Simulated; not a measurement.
# Ca2Ti2N4, PBE: a self-consistent calculation at fixed positions

Program: an electronic-structure code (development build), plane waves with its own PAW datasets. The cell is strained, with displaced atoms. It was generated, and needn't be a real material.

## Input

Lengths are in Å, energies in eV and positions fractional. Keys for the starting density, mixing and convergence are left out.

```yaml
crystal:
  lattice:
    - [3.765115, -0.061134, -0.062636]
    - [-0.056121, 3.7682, 0.0006]
    - [-0.120022, 0.001251, 7.720056]
  atoms:
    - { symbol: Ca, position: [0.093007, 0.025928, 0.850743] }
    - { symbol: Ca, position: [0.593796, 0.513334, 0.137039] }
    - { symbol: Ti, position: [0.069841, 0.035776, 0.405866] }
    - { symbol: Ti, position: [0.573816, 0.496525, 0.603626] }
    - { symbol: "N", position: [0.585834, 0.99749, 0.47081] }
    - { symbol: "N", position: [0.085022, 0.52275, 0.534018] }
    - { symbol: "N", position: [0.136858, 0.003125, 0.152554] }
    - { symbol: "N", position: [0.625273, 0.509448, 0.838596] }
kpoints:
  mp_grid: { grid: [5, 5, 3], shift: [0.0, 0.0, 0.5] }
magnetization:
  spin_polarized: false
scf:
  occupations: { method: fermi_dirac }
  lower_state_search: "off"
hamiltonian:
  pseudopotentials: { kind: paw }
  xc: pbe
basis:
  ecutwfc: 420
```

## Result

- Free energy: -10179.4077 eV per cell, -1272.4260 eV per atom (its zero depends on the PAW datasets)
- Energy extrapolated to zero smearing: -10179.4074 eV per cell
- Valence electrons: 64
- k-points at the start of the run: 38
- Spin: not polarised

Electrons near each atom are the smooth valence density's integral over a sphere (radii in Å: Ca 1.40, Ti 1.40, N 1.02). The spheres may overlap, only waves up to 11 Å⁻¹ are summed, and the values aren't ionic charges.

| Atom | Electrons |
|---|---|
| Ca 1 | 8.55 |
| Ca 2 | 8.55 |
| Ti 3 | 11.74 |
| Ti 4 | 12.02 |
| N 5 | 4.99 |
| N 6 | 5.00 |
| N 7 | 4.77 |
| N 8 | 4.89 |

Long-wave Fourier components of the smooth valence density, as its integral over the cell times exp(-iG·r), in electrons:

| h k l | d, Å | Re | Im |
|---|---|---|---|
| 0 0 1 | 7.717 | -10.7 | 1.23 |
| 0 0 2 | 3.858 | 6.78 | -1.02 |
| 0 1 0 | 3.767 | -0.25 | -1.79 |
| 1 0 0 | 3.762 | -0.11 | 0.04 |
| 1 0 -1 | 3.425 | 2.07 | 3.24 |
| 0 1 -1 | 3.386 | -0.35 | 8.38 |
| 0 1 1 | 3.385 | -0.41 | -6.69 |
| 1 0 1 | 3.340 | -3.19 | -3.32 |
| 1 0 -2 | 2.738 | -5.25 | -13.7 |
| 1 -1 0 | 2.704 | 20.5 | -10.7 |
| 0 1 -2 | 2.696 | -2.02 | -19.0 |
| 0 1 2 | 2.695 | 2.76 | 18.9 |
| 1 0 2 | 2.651 | 5.71 | 13.4 |
| 1 1 0 | 2.622 | 17.5 | -14.5 |

This state isn't known to be the ground state.
